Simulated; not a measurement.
# NBrH4TlC, r2SCAN: a self-consistent calculation at fixed positions

Program: an electronic-structure code (development build), plane waves with its own PAW datasets. The cell is a stack of two films. It was generated, and needn't be a real material.

## Input

Lengths are in Å, energies in eV and positions fractional. Keys for the starting density, mixing and convergence are left out.

```yaml
crystal:
  lattice:
    - [4.083678, -0.002857, -0.00196]
    - [-0.002857, 4.090974, -0.000145]
    - [-0.004298, -0.000318, 8.953277]
  atoms:
    - { symbol: "N", position: [0.710333, 0.335954, 0.308108] }
    - { symbol: Br, position: [0.212794, 0.836592, 0.08079] }
    - { symbol: H, position: [0.860584, 0.487861, 0.377938] }
    - { symbol: H, position: [0.56613, 0.189608, 0.376613] }
    - { symbol: H, position: [0.566499, 0.48781, 0.243692] }
    - { symbol: H, position: [0.860336, 0.193079, 0.242472] }
    - { symbol: Tl, position: [0.050614, 0.052245, 0.622929] }
    - { symbol: C, position: [0.547139, 0.556325, 0.850307] }
kpoints:
  mp_grid: { grid: [5, 5, 2], shift: [0.5, 0.0, 0.5] }
magnetization:
  spin_polarized: false
scf:
  occupations: { method: fermi_dirac }
  lower_state_search: "off"
hamiltonian:
  pseudopotentials: { kind: paw }
  xc: r2scan
basis:
  ecutwfc: 500
```

## Result

- Free energy: -14946.0142 eV per cell, -1868.2518 eV per atom (its zero depends on the PAW datasets)
- Energy extrapolated to zero smearing: -14945.9472 eV per cell
- Valence electrons: 33
- k-points at the start of the run: 25
- Spin: not polarised

Electrons near each atom are the smooth valence density's integral over a sphere (radii in Å: N 1.02, Br 1.40, H 0.66, Tl 1.40, C 1.06). The spheres may overlap, only waves up to 11 Å⁻¹ are summed, and the values aren't ionic charges.

| Atom | Electrons |
|---|---|
| N 1 | 5.60 |
| Br 2 | 5.99 |
| H 3 | 0.85 |
| H 4 | 0.90 |
| H 5 | 0.90 |
| H 6 | 0.90 |
| Tl 7 | 11.12 |
| C 8 | 2.87 |

Long-wave Fourier components of the smooth valence density, as its integral over the cell times exp(-iG·r), in electrons:

| h k l | d, Å | Re | Im |
|---|---|---|---|
| 0 0 1 | 8.953 | -3.50 | 0.81 |
| 0 0 2 | 4.477 | -2.61 | -6.71 |
| 0 1 0 | 4.091 | 5.15 | -2.97 |
| 1 0 0 | 4.084 | 5.43 | -0.76 |
| 0 1 -1 | 3.721 | -2.96 | 1.97 |
| 0 1 1 | 3.721 | -5.76 | 12.1 |
| 1 0 -1 | 3.717 | -9.98 | -7.05 |
| 1 0 1 | 3.714 | -1.86 | 1.36 |
| 0 1 -2 | 3.020 | 1.57 | 14.8 |
| 0 1 2 | 3.020 | 5.05 | -7.64 |
| 1 0 -2 | 3.018 | 10.1 | 5.03 |
| 1 0 2 | 3.015 | -5.95 | -14.5 |
| 0 0 3 | 2.984 | 6.31 | 4.80 |
| 1 -1 0 | 2.892 | 3.79 | -4.57 |

This state isn't known to be the ground state.
